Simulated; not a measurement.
# KBaP2Ag2, a composed functional: a self-consistent calculation at fixed positions

Program: an electronic-structure code (development build), plane waves with its own PAW datasets. The cell is a crystal's, with a point defect. It was generated, and needn't be a real material.

## Input

Lengths are in Å, energies in eV and positions fractional. Keys for the starting density, mixing and convergence are left out.

```yaml
crystal:
  lattice:
    - [2.228913, 3.839547, -0.078953]
    - [-2.232921, 3.841861, -0.026753]
    - [-0.102495, -0.119832, 8.858157]
  atoms:
    - { symbol: K, position: [0.979155, 0.025439, 0.99757] }
    - { symbol: Ba, position: [0.014835, 0.955059, 0.496162] }
    - { symbol: P, position: [0.352005, 0.314832, 0.247409] }
    - { symbol: P, position: [0.679725, 0.661795, 0.748364] }
    - { symbol: Ag, position: [0.364278, 0.285163, 0.741235] }
    - { symbol: Ag, position: [0.672769, 0.654027, 0.255137] }
kpoints:
  mp_grid: { grid: [5, 5, 2], shift: [0.0, 0.5, 0.0] }
magnetization:
  spin_polarized: false
scf:
  occupations: { method: fermi_dirac }
  lower_state_search: "off"
hamiltonian:
  pseudopotentials: { kind: paw }
  xc: { exchange: rpbe, correlation: none }
total_charge: 1
basis:
  ecutwfc: 420
```

## Result

- Free energy: -23955.7414 eV per cell, -3992.6236 eV per atom (its zero depends on the PAW datasets)
- Energy extrapolated to zero smearing: -23955.6413 eV per cell
- Valence electrons: 66
- k-points at the start of the run: 26
- Spin: not polarised

Electrons near each atom are the smooth valence density's integral over a sphere (radii in Å: K 1.40, Ba 1.40, P 1.39, Ag 1.40). The spheres may overlap, only waves up to 11 Å⁻¹ are summed, and the values aren't ionic charges.

| Atom | Electrons |
|---|---|
| K 1 | 7.84 |
| Ba 2 | 7.35 |
| P 3 | 4.33 |
| P 4 | 4.35 |
| Ag 5 | 18.06 |
| Ag 6 | 18.05 |

Long-wave Fourier components of the smooth valence density, as its integral over the cell times exp(-iG·r), in electrons:

| h k l | d, Å | Re | Im |
|---|---|---|---|
| 0 0 1 | 8.854 | -1.88 | -0.10 |
| 0 0 2 | 4.427 | -24.9 | -0.39 |
| 0 1 0 | 3.860 | -3.23 | -1.99 |
| 1 0 0 | 3.855 | -8.26 | 2.54 |
| 1 1 0 | 3.840 | -7.30 | -0.32 |
| 1 0 -1 | 3.579 | -16.8 | 3.58 |
| 1 1 -1 | 3.558 | 21.5 | 0.72 |
| 0 1 1 | 3.547 | 22.7 | 2.71 |
| 0 1 -1 | 3.530 | -19.0 | -6.37 |
| 1 0 1 | 3.491 | 20.6 | -0.98 |
| 1 1 1 | 3.488 | -17.3 | -3.02 |
| 1 0 -2 | 2.957 | 25.7 | -2.40 |
| 0 0 3 | 2.951 | 5.05 | 0.11 |
| 1 1 -2 | 2.941 | 21.2 | 0.66 |

This state isn't known to be the ground state.
